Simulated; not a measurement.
# Mg2Si2Ce, PBE: a self-consistent calculation at fixed positions

Program: an electronic-structure code (development build), plane waves with its own PAW datasets. The cell is strained, with displaced atoms. It was generated, and needn't be a real material.

## Input

Lengths are in Å, energies in eV and positions fractional. Keys for the starting density, mixing and convergence are left out.

```yaml
crystal:
  lattice:
    - [4.158149, -0.015165, -0.0027]
    - [-0.015165, 4.136889, 0.08042]
    - [-0.003662, 0.109088, 5.748717]
  atoms:
    - { symbol: Mg, position: [0.982609, 0.516442, 0.486226] }
    - { symbol: Mg, position: [0.503747, 0.002479, 0.520586] }
    - { symbol: Si, position: [0.515539, 0.522551, 0.238026] }
    - { symbol: Si, position: [0.482891, 0.516715, 0.76305] }
    - { symbol: Ce, position: [0.985787, 0.021236, 0.010325], spin: 1.11 }
kpoints:
  mp_grid: { grid: [4, 4, 3], shift: [0.0, 0.0, 0.0] }
magnetization:
  spin_polarized: true
scf:
  occupations: { method: tetrahedron }
hamiltonian:
  pseudopotentials: { kind: paw }
  xc: pbe
basis:
  ecutwfc: 420
```

## Result

- Free energy: -11695.9672 eV per cell, -2339.1934 eV per atom (its zero depends on the PAW datasets)
- Valence electrons: 40
- Spin: collinear
- Total spin moment of the cell: about 0.4 μB

Electrons near each atom are the smooth valence density's integral over a sphere (radii in Å: Mg 1.40, Si 1.40, Ce 1.40). The spheres may overlap, only waves up to 11 Å⁻¹ are summed, and the values aren't ionic charges. The spin moments are the program's own, from other spheres that don't overlap.

| Atom | Electrons | Spin moment, μB |
|---|---|---|
| Mg 1 | 9.30 | 0.00 |
| Mg 2 | 9.31 | 0.00 |
| Si 3 | 3.41 | -0.01 |
| Si 4 | 3.41 | -0.01 |
| Ce 5 | 9.29 | 0.40 |

Long-wave Fourier components of the smooth valence density, as its integral over the cell times exp(-iG·r), in electrons:

| h k l | d, Å | Re | Im |
|---|---|---|---|
| 0 0 1 | 5.745 | -8.22 | -0.21 |
| 1 0 0 | 4.158 | 2.69 | 1.70 |
| 0 1 0 | 4.135 | 2.75 | 0.31 |
| 0 1 1 | 3.419 | 5.36 | -0.12 |
| 1 0 -1 | 3.370 | 4.79 | 1.46 |
| 1 0 1 | 3.367 | 5.61 | -2.48 |
| 0 1 -1 | 3.296 | 4.92 | -2.58 |
| 1 -1 0 | 2.943 | -7.69 | -0.21 |
| 1 1 0 | 2.921 | -7.83 | -0.21 |
| 0 0 2 | 2.873 | 15.7 | -1.12 |
| 1 -1 -1 | 2.649 | 16.9 | 2.68 |
| 1 1 1 | 2.632 | 16.6 | -0.86 |
| 1 -1 1 | 2.590 | 16.2 | 1.56 |
| 1 1 -1 | 2.577 | 16.7 | 0.12 |

This state isn't known to be the ground state. An open f shell has many self-consistent states, and a run often ends in a higher one.
